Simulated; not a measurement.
# NaSe2Yb, PBE with spin-orbit coupling: a self-consistent calculation at fixed positions

Program: an electronic-structure code (development build), plane waves with its own PAW datasets. The cell is a crystal's, with a point defect. It was generated, and needn't be a real material.

## Input

Lengths are in Å, energies in eV and positions fractional. Keys for the starting density, mixing and convergence are left out.

```yaml
crystal:
  lattice:
    - [2.08972, 3.622276, 0.001158]
    - [-2.097799, 3.626941, 0.002927]
    - [-0.000326, -2.412377, 7.141127]
  atoms:
    - { symbol: Na, position: [0.007483, 0.981779, 0.031929] }
    - { symbol: Se, position: [0.510678, 0.499395, 0.483675] }
    - { symbol: Yb, position: [0.233843, 0.291106, 0.73058], spin: 1, spin_axis: [0.49971, 0.86619, 0.00028] }
    - { symbol: Se, position: [0.802596, 0.700474, 0.301832] }
kpoints:
  mp_grid: { grid: [5, 5, 3], shift: [0.0, 0.0, 0.5] }
magnetization:
  noncollinear: true
  spin_orbit: true
scf:
  occupations: { method: fermi_dirac, width: 0.0367 }
hamiltonian:
  pseudopotentials: { kind: paw_fr }
  xc: pbe
basis:
  ecutwfc: 420
```

## Result

- Free energy: -26236.1711 eV per cell, -6559.0428 eV per atom (its zero depends on the PAW datasets)
- Energy extrapolated to zero smearing: -26236.1606 eV per cell
- Valence electrons: 65
- k-points at the start of the run: 75
- Spin: spinor wavefunctions, with every site's spin moment under 0.01 μB

Electrons near each atom are the smooth valence density's integral over a sphere (radii in Å: Na 1.40, Se 1.40, Yb 1.40). The spheres may overlap, only waves up to 11 Å⁻¹ are summed, and the values aren't ionic charges.

| Atom | Electrons |
|---|---|
| Na 1 | 8.33 |
| Se 2 | 15.02 |
| Yb 3 | 21.97 |
| Se 4 | 14.90 |

Long-wave Fourier components of the smooth valence density, as its integral over the cell times exp(-iG·r), in electrons:

| h k l | d, Å | Re | Im |
|---|---|---|---|
| 0 0 1 | 7.143 | -14.0 | 4.58 |
| 0 1 0 | 3.579 | -13.3 | -5.17 |
| 1 1 -1 | 3.573 | 3.52 | 9.57 |
| 1 0 0 | 3.572 | 0.79 | -5.94 |
| 0 0 2 | 3.571 | -8.77 | 2.43 |
| 0 1 -1 | 3.436 | -7.43 | 0.59 |
| 1 1 0 | 3.435 | -10.5 | 2.57 |
| 1 0 -1 | 3.432 | -10.9 | -0.41 |
| 0 1 1 | 3.007 | 44.4 | -1.85 |
| 1 0 1 | 3.001 | 41.9 | -4.25 |
| 1 1 -2 | 3.000 | 40.4 | 0.15 |
| 1 1 1 | 2.769 | -0.99 | -7.22 |
| 0 1 -2 | 2.768 | 11.5 | 13.1 |
| 1 0 -2 | 2.767 | 1.56 | 10.7 |

This state isn't known to be the ground state.
